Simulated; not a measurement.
# Cl10Pa2, PBE: a self-consistent calculation at fixed positions

Program: an electronic-structure code (development build), plane waves with its own PAW datasets. The cell is strained, with displaced atoms. It was generated, and needn't be a real material.

## Input

Lengths are in Å, energies in eV and positions fractional. Keys for the starting density, mixing and convergence are left out.

```yaml
crystal:
  lattice:
    - [4.057651, 5.46023, -0.034329]
    - [4.143821, -5.520739, -0.036153]
    - [2.355804, -0.01815, -7.964819]
  atoms:
    - { symbol: Cl, position: [0.307196, 0.707525, 0.744571] }
    - { symbol: Cl, position: [0.722977, 0.28423, 0.228171] }
    - { symbol: Cl, position: [0.376303, 0.251911, 0.676189] }
    - { symbol: Cl, position: [0.749623, 0.612785, 0.836523] }
    - { symbol: Cl, position: [0.634304, 0.739644, 0.349496] }
    - { symbol: Cl, position: [0.278479, 0.384871, 0.145766] }
    - { symbol: Cl, position: [0.110021, 0.864296, 0.433247] }
    - { symbol: Cl, position: [0.125808, 0.883608, 0.06087] }
    - { symbol: Cl, position: [0.887797, 0.147669, 0.563721] }
    - { symbol: Cl, position: [0.876617, 0.107892, 0.947763] }
    - { symbol: Pa, position: [0.085115, 0.917571, 0.735416] }
    - { symbol: Pa, position: [0.935783, 0.07666, 0.237558] }
kpoints:
  mp_grid: { grid: [3, 3, 3], shift: [0.0, 0.0, 0.0] }
magnetization:
  spin_polarized: false
scf:
  occupations: { method: fermi_dirac }
  lower_state_search: "off"
hamiltonian:
  pseudopotentials: { kind: paw }
  xc: pbe
basis:
  ecutwfc: 420
```

## Result

- Free energy: -38111.3766 eV per cell, -3175.9481 eV per atom (its zero depends on the PAW datasets)
- Energy extrapolated to zero smearing: -38111.3766 eV per cell
- Valence electrons: 96
- k-points at the start of the run: 14
- Spin: not polarised

Electrons near each atom are the smooth valence density's integral over a sphere (radii in Å: Cl 1.28, Pa 1.40). The spheres may overlap, only waves up to 11 Å⁻¹ are summed, and the values aren't ionic charges.

| Atom | Electrons |
|---|---|
| Cl 1 | 6.29 |
| Cl 2 | 6.35 |
| Cl 3 | 6.23 |
| Cl 4 | 6.21 |
| Cl 5 | 6.22 |
| Cl 6 | 6.21 |
| Cl 7 | 6.32 |
| Cl 8 | 6.32 |
| Cl 9 | 6.24 |
| Cl 10 | 6.34 |
| Pa 11 | 9.82 |
| Pa 12 | 9.92 |

Long-wave Fourier components of the smooth valence density, as its integral over the cell times exp(-iG·r), in electrons:

| h k l | d, Å | Re | Im |
|---|---|---|---|
| 0 0 1 | 7.944 | 1.37 | 0.50 |
| 0 1 0 | 6.427 | 21.7 | 0.10 |
| 1 0 0 | 6.339 | 22.7 | -0.47 |
| 0 1 1 | 5.709 | -13.5 | -3.36 |
| 1 0 1 | 5.646 | 14.1 | -1.28 |
| 1 -1 0 | 5.490 | 17.9 | -0.90 |
| 1 -1 -1 | 4.517 | -11.4 | 1.47 |
| 1 -1 1 | 4.516 | 12.8 | -0.58 |
| 0 1 -1 | 4.498 | 5.77 | -1.39 |
| 1 0 -1 | 4.468 | -6.99 | 1.72 |
| 1 1 1 | 4.012 | 1.86 | 0.20 |
| 0 0 2 | 3.972 | -17.0 | -3.95 |
| 1 1 0 | 3.922 | 29.0 | -0.89 |
| 0 1 2 | 3.811 | -13.1 | -1.51 |

This state isn't known to be the ground state.
